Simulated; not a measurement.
# K2AlF5, r2SCAN: a self-consistent calculation at fixed positions

Program: an electronic-structure code (development build), plane waves with its own PAW datasets. The cell is a slab in vacuum. It was generated, and needn't be a real material.

## Input

Lengths are in Å, energies in eV and positions fractional. Keys for the starting density, mixing and convergence are left out.

```yaml
crystal:
  lattice:
    - [3.722985, 0.0, 0.0]
    - [0.223138, 5.843958, 0.0]
    - [0.0, 0.0, 15.087142]
  atoms:
    - { symbol: K, position: [0.551779, 0.004202, 0.333437] }
    - { symbol: K, position: [0.521762, 0.51014, 0.139904] }
    - { symbol: Al, position: [0.029716, 0.018548, 0.131111] }
    - { symbol: F, position: [0.498634, 0.000235, 0.13399] }
    - { symbol: F, position: [0.018896, 0.222892, 0.219122] }
    - { symbol: F, position: [0.067526, 0.791936, 0.227401] }
    - { symbol: F, position: [0.996473, 0.804748, 0.049549] }
    - { symbol: F, position: [0.985526, 0.216891, 0.054786] }
kpoints:
  mp_grid: { grid: [5, 3, 1], shift: [0.5, 0.5, 0.0] }
magnetization:
  spin_polarized: false
scf:
  occupations: { method: gaussian, width: 0.0101 }
  lower_state_search: "off"
hamiltonian:
  pseudopotentials: { kind: paw }
  xc: r2scan
basis:
  ecutwfc: 500
```

## Result

- Free energy: -7685.2785 eV per cell, -960.6598 eV per atom (its zero depends on the PAW datasets)
- Energy extrapolated to zero smearing: -7685.2785 eV per cell
- Valence electrons: 56
- k-points at the start of the run: 8
- Spin: not polarised

Electrons near each atom are the smooth valence density's integral over a sphere (radii in Å: K 1.40, Al 1.40, F 0.96). The spheres may overlap, only waves up to 11 Å⁻¹ are summed, and the values aren't ionic charges.

| Atom | Electrons |
|---|---|
| K 1 | 7.80 |
| K 2 | 7.83 |
| Al 3 | 5.14 |
| F 4 | 6.84 |
| F 5 | 6.79 |
| F 6 | 6.75 |
| F 7 | 6.78 |
| F 8 | 6.83 |

Long-wave Fourier components of the smooth valence density, as the integral over the cell of the density times exp(-iG·r), in electrons:

| h k l | d, Å | Re | Im |
|---|---|---|---|
| 0 0 1 | 15.087 | 23.7 | -39.6 |
| 0 0 2 | 7.544 | -8.47 | -22.8 |
| 0 1 0 | 5.844 | 14.8 | -0.26 |
| 0 1 1 | 5.449 | 0.97 | -10.9 |
| 0 1 -1 | 5.449 | 1.51 | 10.4 |
| 0 0 3 | 5.029 | -4.50 | -7.19 |
| 0 1 2 | 4.620 | -3.44 | 1.79 |
| 0 1 -2 | 4.620 | -2.01 | -1.83 |
| 0 1 3 | 3.812 | 5.70 | -0.70 |
| 0 1 -3 | 3.812 | 7.19 | 2.41 |
| 0 0 4 | 3.772 | -2.51 | -5.81 |
| 1 0 0 | 3.720 | 7.09 | -0.07 |
| 1 0 1 | 3.612 | 8.07 | -2.49 |
| 1 0 -1 | 3.612 | 9.83 | 1.68 |

This state isn't known to be the ground state.
